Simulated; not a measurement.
# Rb2ScCl6, a composed functional: a self-consistent calculation at fixed positions

Program: an electronic-structure code (development build), plane waves with its own PAW datasets. The cell is a known structure type with other elements put in, then strained and with its atoms displaced. It was generated, and needn't be a real material.

## Input

Lengths are in Å, energies in eV and positions fractional. Keys for the starting density, mixing and convergence are left out.

```yaml
crystal:
  lattice:
    - [-0.187619, 5.279978, 4.944976]
    - [5.173478, -0.258158, 5.015514]
    - [5.091066, 5.268104, -0.175746]
  atoms:
    - { symbol: Rb, position: [0.251829, 0.241401, 0.256714] }
    - { symbol: Rb, position: [0.755943, 0.736208, 0.754087] }
    - { symbol: Sc, position: [0.013453, 0.995883, 0.01366] }
    - { symbol: Cl, position: [0.231995, 0.734667, 0.22941] }
    - { symbol: Cl, position: [0.201683, 0.740875, 0.796509] }
    - { symbol: Cl, position: [0.755266, 0.210312, 0.762307] }
    - { symbol: Cl, position: [0.755745, 0.239655, 0.237666] }
    - { symbol: Cl, position: [0.237101, 0.241677, 0.768458] }
    - { symbol: Cl, position: [0.773177, 0.798041, 0.218459] }
kpoints:
  mp_grid: { grid: [3, 3, 3], shift: [0.5, 0.0, 0.5] }
magnetization:
  spin_polarized: false
scf:
  occupations: { method: fermi_dirac, width: 0.0406 }
  lower_state_search: "off"
hamiltonian:
  pseudopotentials: { kind: paw }
  xc: { exchange: { slater: 0.46, pbe: 0.54 }, correlation: pbe }
basis:
  ecutwfc: 420
```

## Result

- Free energy: -14854.9273 eV per cell, -1650.5475 eV per atom (its zero depends on the PAW datasets)
- Energy extrapolated to zero smearing: -14854.8867 eV per cell
- Valence electrons: 71
- k-points at the start of the run: 14
- Spin: not polarised

Electrons near each atom are the smooth valence density's integral over a sphere (radii in Å: Rb 1.40, Sc 1.40, Cl 1.28). The spheres may overlap, only waves up to 11 Å⁻¹ are summed, and the values aren't ionic charges.

| Atom | Electrons |
|---|---|
| Rb 1 | 7.42 |
| Rb 2 | 7.42 |
| Sc 3 | 9.88 |
| Cl 4 | 6.18 |
| Cl 5 | 6.14 |
| Cl 6 | 6.09 |
| Cl 7 | 6.14 |
| Cl 8 | 6.17 |
| Cl 9 | 6.22 |

Long-wave Fourier components of the smooth valence density, as its integral over the cell times exp(-iG·r), in electrons:

| h k l | d, Å | Re | Im |
|---|---|---|---|
| 0 1 0 | 6.184 | 12.0 | 0.07 |
| 1 0 0 | 6.079 | 13.5 | -0.53 |
| 0 0 1 | 6.070 | 14.3 | -0.85 |
| 1 1 1 | 5.799 | 12.0 | -1.20 |
| 1 0 1 | 5.393 | 6.92 | -1.05 |
| 0 1 1 | 5.220 | 6.77 | 0.81 |
| 1 1 0 | 5.063 | 6.78 | 5.06 |
| 1 -1 0 | 3.851 | 9.16 | -0.45 |
| 0 1 -1 | 3.783 | 9.37 | 3.55 |
| 1 0 -1 | 3.675 | 9.89 | -1.13 |
| 1 1 2 | 3.658 | 9.18 | -4.68 |
| 2 1 1 | 3.606 | 8.96 | -1.01 |
| 1 2 1 | 3.595 | 8.55 | 4.15 |
| 1 -1 1 | 3.309 | 6.46 | -0.88 |

This state isn't known to be the ground state.
